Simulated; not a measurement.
# SrBiO6, r2SCAN: a self-consistent calculation at fixed positions

Program: an electronic-structure code (development build), plane waves with its own PAW datasets. The cell is a crystal's, with a point defect. It was generated, and needn't be a real material.

## Input

Lengths are in Å, energies in eV and positions fractional. Keys for the starting density, mixing and convergence are left out.

```yaml
crystal:
  lattice:
    - [2.725681, 4.804456, 0.04846]
    - [-2.710476, 4.795677, 0.039434]
    - [0.0087, 0.048908, 5.231935]
  atoms:
    - { symbol: Sr, position: [0.043094, 0.978997, 0.035445] }
    - { symbol: Bi, position: [0.684047, 0.708276, 0.501309] }
    - { symbol: O, position: [0.63855, 0.334931, 0.261596] }
    - { symbol: O, position: [0.982967, 0.65429, 0.279084] }
    - { symbol: O, position: [0.404966, 0.022532, 0.280436] }
    - { symbol: O, position: [0.035627, 0.296919, 0.681927] }
    - { symbol: O, position: [0.387805, 0.596455, 0.783055] }
    - { symbol: O, position: [0.622202, 0.01674, 0.724099] }
kpoints:
  mp_grid: { grid: [4, 4, 4], shift: [0.0, 0.5, 0.0] }
magnetization:
  spin_polarized: false
scf:
  occupations: { method: fermi_dirac }
  lower_state_search: "off"
hamiltonian:
  pseudopotentials: { kind: paw }
  xc: r2scan
total_charge: 2
basis:
  ecutwfc: 500
```

## Result

- Free energy: -19364.8093 eV per cell, -2420.6012 eV per atom (its zero depends on the PAW datasets)
- Energy extrapolated to zero smearing: -19364.4876 eV per cell
- Valence electrons: 59
- k-points at the start of the run: 32
- Spin: not polarised

Electrons near each atom are the smooth valence density's integral over a sphere (radii in Å: Sr 1.40, Bi 1.40, O 0.95). The spheres may overlap, only waves up to 11 Å⁻¹ are summed, and the values aren't ionic charges.

| Atom | Electrons |
|---|---|
| Sr 1 | 8.01 |
| Bi 2 | 13.09 |
| O 3 | 5.11 |
| O 4 | 5.47 |
| O 5 | 5.33 |
| O 6 | 5.16 |
| O 7 | 5.13 |
| O 8 | 5.34 |

Long-wave Fourier components of the smooth valence density, as its integral over the cell times exp(-iG·r), in electrons:

| h k l | d, Å | Re | Im |
|---|---|---|---|
| 0 0 1 | 5.231 | -8.70 | -2.04 |
| 1 1 0 | 4.799 | -5.54 | -5.10 |
| 1 0 0 | 4.737 | -2.89 | 8.73 |
| 0 1 0 | 4.724 | 2.93 | 7.83 |
| 1 1 1 | 3.570 | 17.8 | 6.63 |
| 1 0 1 | 3.532 | 8.54 | -12.0 |
| 0 1 1 | 3.517 | 7.71 | -6.87 |
| 1 1 -1 | 3.504 | 13.8 | 4.88 |
| 0 1 -1 | 3.495 | 5.11 | -4.57 |
| 1 0 -1 | 3.490 | 5.00 | -8.38 |
| 2 1 0 | 2.761 | 0.43 | -5.89 |
| 1 2 0 | 2.754 | -4.88 | -4.97 |
| 1 -1 0 | 2.718 | 2.08 | -0.28 |
| 0 0 2 | 2.616 | -10.5 | -0.99 |

This state isn't known to be the ground state.
